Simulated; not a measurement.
# Pd2TiNa, LDA +U: a self-consistent calculation at fixed positions

Program: an electronic-structure code (development build), plane waves with its own PAW datasets. The cell is a known structure type with other elements put in, then strained and with its atoms displaced. It was generated, and needn't be a real material.

## Input

Lengths are in Å, energies in eV and positions fractional. Keys for the starting density, mixing and convergence are left out.

```yaml
crystal:
  lattice:
    - [1.723036, 3.026795, 0.033263]
    - [-1.821917, 3.083884, 0.041538]
    - [0.018969, -1.963875, 6.039449]
  atoms:
    - { symbol: Pd, position: [0.265137, 0.17976, 0.756586], spin: 1, spin_axis: [0.00299, -0.30923, 0.95098] }
    - { symbol: Pd, position: [0.667197, 0.781574, 0.217185], spin: -1, spin_axis: [0.00299, -0.30923, 0.95098] }
    - { symbol: Ti, position: [0.962587, 0.02524, 0.998674], spin: 1, spin_axis: [0.00299, -0.30923, 0.95098] }
    - { symbol: Na, position: [0.52512, 0.512782, 0.533956] }
kpoints:
  mp_grid: { grid: [6, 6, 3], shift: [0.0, 0.5, 0.0] }
magnetization:
  noncollinear: true
  spin_orbit: false
scf:
  occupations: { method: fermi_dirac }
hamiltonian:
  pseudopotentials: { kind: paw }
  xc: lda
  hubbard:
    projectors: all-electron-ortho-atomic
    sites:
      - { species: Pd, l: d, u_eff: 1.07 }
      - { species: Ti, l: d, u_eff: 6.39 }
basis:
  ecutwfc: 420
```

## Result

- Free energy: -17599.5936 eV per cell, -4399.8984 eV per atom (its zero depends on the PAW datasets)
- Energy extrapolated to zero smearing: -17599.5664 eV per cell
- Valence electrons: 57
- k-points at the start of the run: 108
- Spin: spinor wavefunctions
- Total spin moment of the cell: about (0.0, -0.6, 1.7) μB

Electrons near each atom are the smooth valence density's integral over a sphere (radii in Å: Pd 1.40, Ti 1.40, Na 1.40). The spheres may overlap, only waves up to 11 Å⁻¹ are summed, and the values aren't ionic charges. The spin moments are the program's own, under a smooth weight round each atom that overlaps its neighbours', so an atom can show some of a neighbour's spin and they needn't add up to the total.

| Atom | Electrons | Spin moment (x, y, z), μB |
|---|---|---|
| Pd 1 | 17.57 | 0.00, -0.03, 0.09 |
| Pd 2 | 17.51 | 0.00, -0.03, 0.10 |
| Ti 3 | 11.29 | 0.00, -0.40, 1.22 |
| Na 4 | 8.88 | 0.00, -0.01, 0.02 |

Eigenvalues of the Hubbard occupation matrices (spin and orbital together):

- Pd 1 4d: 0.95 0.96 0.96 0.96 0.96 0.97 0.97 0.97 0.97 0.98
- Pd 2 4d: 0.95 0.95 0.95 0.95 0.96 0.96 0.96 0.96 0.96 0.98
- Ti 3 3d: 0.07 0.07 0.08 0.09 0.10 0.10 0.11 0.12 0.92 0.95

Long-wave Fourier components of the smooth valence density, as its integral over the cell times exp(-iG·r), in electrons:

| h k l | d, Å | Re | Im |
|---|---|---|---|
| 0 0 1 | 6.063 | 6.31 | 2.14 |
| 0 1 0 | 3.072 | 8.05 | 0.27 |
| 0 0 2 | 3.031 | -9.16 | -6.40 |
| 1 1 -1 | 2.999 | -2.51 | -0.13 |
| 1 0 0 | 2.986 | -6.46 | 1.21 |
| 0 1 -1 | 2.927 | -7.11 | -1.12 |
| 1 1 0 | 2.916 | -8.12 | -8.51 |
| 1 0 -1 | 2.861 | -8.61 | -0.94 |
| 0 1 1 | 2.586 | 31.9 | 1.33 |
| 1 0 1 | 2.527 | 29.1 | 4.57 |
| 1 1 -2 | 2.507 | 31.0 | 4.73 |
| 1 1 1 | 2.367 | -1.43 | 2.19 |
| 0 1 -2 | 2.345 | -9.78 | -2.57 |
| 1 0 -2 | 2.315 | 0.99 | -0.25 |

This state isn't known to be the ground state.
